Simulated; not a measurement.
# SnIr2, PBE: a self-consistent calculation at fixed positions

Program: an electronic-structure code (development build), plane waves with its own PAW datasets. The system is an isolated atom, molecule or cluster in a periodic box.

## Input

Lengths are in Å, energies in eV and positions fractional. Keys for the starting density, mixing and convergence are left out.

```yaml
crystal:
  lattice:
    - [10.882065, 0.0, 0.0]
    - [0.0, 10.882065, 0.0]
    - [0.0, 0.0, 10.882065]
  atoms:
    - { symbol: Sn, position: [0.5, 0.5, 0.5] }
    - { symbol: Ir, position: [0.327202788, 0.400235456, 0.385410697], spin: 1 }
    - { symbol: Ir, position: [0.672831775, 0.400235456, 0.385410697], spin: 1 }
kpoints:
  mp_grid: { grid: [1, 1, 1], shift: [0.0, 0.0, 0.0] }
magnetization:
  spin_polarized: true
scf:
  occupations: { method: fermi_dirac }
hamiltonian:
  pseudopotentials: { kind: paw }
  xc: pbe
basis:
  ecutwfc: 420
```

## Result

- Free energy: -29883.6277 eV per cell, -9961.2092 eV per atom (its zero depends on the PAW datasets)
- Energy extrapolated to zero smearing: -29883.5415 eV per cell
- Valence electrons: 48
- k-points at the start of the run: 1
- Spin: collinear
- Total spin moment of the cell: about 4.0 μB

Electrons near each atom are the smooth valence density's integral over a sphere (radii in Å: Sn 1.40, Ir 1.40). The spheres may overlap, only waves up to 11 Å⁻¹ are summed, and the values aren't ionic charges. The spin moments are the program's own, from other spheres that don't overlap.

| Atom | Electrons | Spin moment, μB |
|---|---|---|
| Sn 1 | 12.29 | 0.00 |
| Ir 2 | 15.52 | 1.38 |
| Ir 3 | 15.52 | 1.39 |

Long-wave Fourier components of the smooth valence density, as its integral over the cell times exp(-iG·r), in electrons:

| h k l | d, Å | Re | Im |
|---|---|---|---|
| 0 0 1 | 10.882 | -37.7 | -21.4 |
| 0 1 0 | 10.882 | -39.6 | -19.1 |
| 1 0 0 | 10.882 | -28.5 | 0.00 |
| 0 1 1 | 7.695 | 19.6 | 30.3 |
| 0 1 -1 | 7.695 | 43.5 | -2.88 |
| 1 0 1 | 7.695 | 23.5 | 9.67 |
| 1 0 -1 | 7.695 | 23.5 | -9.67 |
| 1 1 0 | 7.695 | 24.4 | 8.60 |
| 1 -1 0 | 7.695 | 24.4 | -8.60 |
| 1 1 1 | 6.283 | -15.0 | -13.7 |
| 1 1 -1 | 6.283 | -25.9 | 1.30 |
| 1 -1 1 | 6.283 | -25.9 | -1.30 |
| 1 -1 -1 | 6.283 | -15.0 | 13.7 |
| 0 0 2 | 5.441 | 15.3 | 28.2 |

This state isn't known to be the ground state.
